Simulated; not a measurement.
# SnBiCa3, PBE: a self-consistent calculation at fixed positions

Program: an electronic-structure code (development build), plane waves with its own PAW datasets. The cell is a known structure type with other elements put in, at an estimated volume. It was generated, and needn't be a real material.

## Input

Lengths are in Å, energies in eV and positions fractional. Keys for the starting density, mixing and convergence are left out.

```yaml
crystal:
  lattice:
    - [5.180934, 0.0, 0.0]
    - [0.0, 5.180934, 0.0]
    - [0.0, 0.0, 5.180934]
  atoms:
    - { symbol: Sn, position: [0.5, 0.5, 0.5] }
    - { symbol: Bi, position: [0.0, 0.0, 0.0] }
    - { symbol: Ca, position: [0.0, 0.5, 0.5] }
    - { symbol: Ca, position: [0.5, 0.0, 0.5] }
    - { symbol: Ca, position: [0.5, 0.5, 0.0] }
kpoints:
  mp_grid: { grid: [4, 4, 4], shift: [0.5, 0.5, 0.5] }
magnetization:
  spin_polarized: false
scf:
  occupations: { method: fermi_dirac, width: 0.069 }
  lower_state_search: "off"
hamiltonian:
  pseudopotentials: { kind: paw }
  xc: pbe
basis:
  ecutwfc: 420
```

## Result

- Free energy: -23870.4457 eV per cell, -4774.0891 eV per atom (its zero depends on the PAW datasets)
- Energy extrapolated to zero smearing: -23870.4197 eV per cell
- Valence electrons: 59
- k-points at the start of the run: 4
- Spin: not polarised

Electrons near each atom are the smooth valence density's integral over a sphere (radii in Å: Sn 1.40, Bi 1.40, Ca 1.40). The spheres may overlap, only waves up to 11 Å⁻¹ are summed, and the values aren't ionic charges.

| Atom | Electrons |
|---|---|
| Sn 1 | 12.98 |
| Bi 2 | 12.86 |
| Ca 3 | 8.71 |
| Ca 4 | 8.71 |
| Ca 5 | 8.71 |

Long-wave Fourier components of the smooth valence density, as its integral over the cell times exp(-iG·r), in electrons:

| h k l | d, Å | Re | Im |
|---|---|---|---|
| 0 0 1 | 5.181 | -7.55 | 0.00 |
| 0 1 0 | 5.181 | -7.55 | 0.00 |
| 1 0 0 | 5.181 | -7.55 | 0.00 |
| 0 1 1 | 3.663 | 12.8 | 0.00 |
| 0 1 -1 | 3.663 | 12.8 | 0.00 |
| 1 0 1 | 3.663 | 12.8 | 0.00 |
| 1 0 -1 | 3.663 | 12.8 | 0.00 |
| 1 1 0 | 3.663 | 12.8 | 0.00 |
| 1 -1 0 | 3.663 | 12.8 | 0.00 |
| 1 1 1 | 2.991 | 16.5 | 0.00 |
| 1 1 -1 | 2.991 | 16.5 | 0.00 |
| 1 -1 1 | 2.991 | 16.5 | 0.00 |
| 1 -1 -1 | 2.991 | 16.5 | 0.00 |
| 0 0 2 | 2.591 | 28.3 | 0.00 |

This state isn't known to be the ground state.
